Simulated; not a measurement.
# NaLi5Sn4, a composed functional: a self-consistent calculation at fixed positions

Program: an electronic-structure code (development build), plane waves with its own PAW datasets. The cell is strained, with displaced atoms. It was generated, and needn't be a real material.

## Input

Lengths are in Å, energies in eV and positions fractional. Keys for the starting density, mixing and convergence are left out.

```yaml
crystal:
  lattice:
    - [4.851192, -0.001178, -0.033528]
    - [-2.426617, 4.124779, 0.04178]
    - [-2.501202, 1.440164, 10.52623]
  atoms:
    - { symbol: Na, position: [0.526851, 0.504015, 0.504233] }
    - { symbol: Li, position: [0.535559, 0.341799, 0.768035] }
    - { symbol: Li, position: [0.931497, 0.056366, 0.818889] }
    - { symbol: Sn, position: [0.824375, 0.286193, 0.31973] }
    - { symbol: Sn, position: [0.705453, 0.37282, 0.028153] }
    - { symbol: Li, position: [0.907588, 0.141856, 0.56342] }
    - { symbol: Sn, position: [0.196213, 0.785812, 0.660964] }
    - { symbol: Li, position: [0.055615, 0.930297, 0.158133] }
    - { symbol: Sn, position: [0.315133, 0.660397, 0.966582] }
    - { symbol: Li, position: [0.128417, 0.848909, 0.387602] }
kpoints:
  mp_grid: { grid: [3, 3, 1], shift: [0, 0, 0] }
magnetization:
  spin_polarized: false
scf:
  occupations: { method: fermi_dirac }
hamiltonian:
  pseudopotentials: { kind: paw }
  xc:
    exchange: hjs_pbesol
    correlation: pbesol
    exx: { coeff: 0.3, omega: 0.171 }
basis:
  ecutwfc: 420
```

## Result

The hybrid ran on the mesh above. Its free energy and density were then corrected to a 4×5×2 mesh, by adding the change that a PBEsol run showed between the two meshes.

- Free energy: -26415.8722 eV per cell, -2641.5872 eV per atom (its zero depends on the PAW datasets)
- Valence electrons: 80
- k-points at the start of the run: 5
- Spin: not polarised

Electrons near each atom are the smooth valence density's integral over a sphere (radii in Å: Na 1.40, Li 1.40, Sn 1.40). The spheres may overlap, only waves up to 11 Å⁻¹ are summed, and the values aren't ionic charges.

| Atom | Electrons |
|---|---|
| Na 1 | 8.36 |
| Li 2 | 2.71 |
| Li 3 | 2.54 |
| Sn 4 | 12.25 |
| Sn 5 | 12.34 |
| Li 6 | 2.83 |
| Sn 7 | 12.30 |
| Li 8 | 2.54 |
| Sn 9 | 12.28 |
| Li 10 | 2.80 |

Long-wave Fourier components of the smooth valence density, as its integral over the cell times exp(-iG·r), in electrons:

| h k l | d, Å | Re | Im |
|---|---|---|---|
| 0 0 1 | 10.500 | 2.90 | 2.14 |
| 0 0 2 | 5.250 | 13.8 | -0.42 |
| 1 -1 -1 | 4.155 | -8.19 | -1.09 |
| 1 0 0 | 4.141 | -1.00 | 1.42 |
| 0 1 0 | 4.083 | -14.5 | 0.00 |
| 1 0 -1 | 4.047 | -20.9 | 4.71 |
| 1 -1 0 | 4.024 | -18.2 | -6.47 |
| 0 1 1 | 4.002 | -20.7 | 2.85 |
| 1 -1 -2 | 3.722 | 16.1 | 3.18 |
| 1 0 1 | 3.683 | 11.7 | -3.28 |
| 0 1 -1 | 3.635 | 9.26 | -2.36 |
| 0 0 3 | 3.500 | 22.5 | 2.14 |
| 1 0 -2 | 3.493 | -8.53 | 0.62 |
| 0 1 2 | 3.470 | -8.36 | 0.66 |

This state isn't known to be the ground state.
